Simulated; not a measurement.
# CsErS2, a composed functional: a self-consistent calculation at fixed positions

Program: an electronic-structure code (development build), plane waves with its own PAW datasets. The cell is a known structure type with other elements put in, at an estimated volume. It was generated, and needn't be a real material.

## Input

Lengths are in Å, energies in eV and positions fractional. Keys for the starting density, mixing and convergence are left out.

```yaml
crystal:
  lattice:
    - [2.035629, 3.52581, 0.0]
    - [-2.035629, 3.52581, 0.0]
    - [-2.035629, 1.175267, 7.430588]
  atoms:
    - { symbol: Cs, position: [0.0, 0.0, 0.0] }
    - { symbol: Er, position: [0.5, 0.0, 0.5] }
    - { symbol: S, position: [0.23407, 0.53186, 0.70221] }
    - { symbol: S, position: [0.76593, 0.46814, 0.29779] }
kpoints:
  mp_grid: { grid: [5, 5, 3], shift: [0.0, 0.5, 0.5] }
magnetization:
  spin_polarized: false
scf:
  occupations: { method: fermi_dirac, width: 0.0893 }
  lower_state_search: "off"
hamiltonian:
  pseudopotentials: { kind: paw }
  xc: { exchange: rpw86, correlation: pbe }
basis:
  ecutwfc: 420
```

## Result

- Free energy: -19717.9325 eV per cell, -4929.4831 eV per atom (its zero depends on the PAW datasets)
- Energy extrapolated to zero smearing: -19717.6833 eV per cell
- Valence electrons: 43
- k-points at the start of the run: 24
- Spin: not polarised

Electrons near each atom are the smooth valence density's integral over a sphere (radii in Å: Cs 1.40, Er 1.40, S 1.32). The spheres may overlap, only waves up to 11 Å⁻¹ are summed, and the values aren't ionic charges.

| Atom | Electrons |
|---|---|
| Cs 1 | 6.74 |
| Er 2 | 19.90 |
| S 3 | 5.38 |
| S 4 | 5.38 |

Long-wave Fourier components of the smooth valence density, as the integral over the cell of the density times exp(-iG·r), in electrons:

| h k l | d, Å | Re | Im |
|---|---|---|---|
| 0 0 1 | 7.431 | -16.0 | 0.00 |
| 0 0 2 | 3.715 | 14.5 | 0.00 |
| 0 1 1 | 3.482 | -11.2 | 0.00 |
| 1 0 0 | 3.482 | -11.2 | 0.00 |
| 1 1 0 | 3.482 | -11.2 | 0.00 |
| 0 1 0 | 3.362 | 12.8 | 0.00 |
| 1 0 -1 | 3.362 | 12.8 | 0.00 |
| 1 1 1 | 3.362 | 12.8 | 0.00 |
| 0 1 2 | 2.980 | 22.3 | 0.00 |
| 1 0 1 | 2.980 | 22.3 | 0.00 |
| 1 1 -1 | 2.980 | 22.3 | 0.00 |
| 0 1 -1 | 2.765 | -9.01 | 0.00 |
| 1 0 -2 | 2.765 | -9.01 | 0.00 |
| 1 1 2 | 2.765 | -9.01 | 0.00 |

This state isn't known to be the ground state. Spin polarisation was switched off, and a magnetic state may lie much lower.
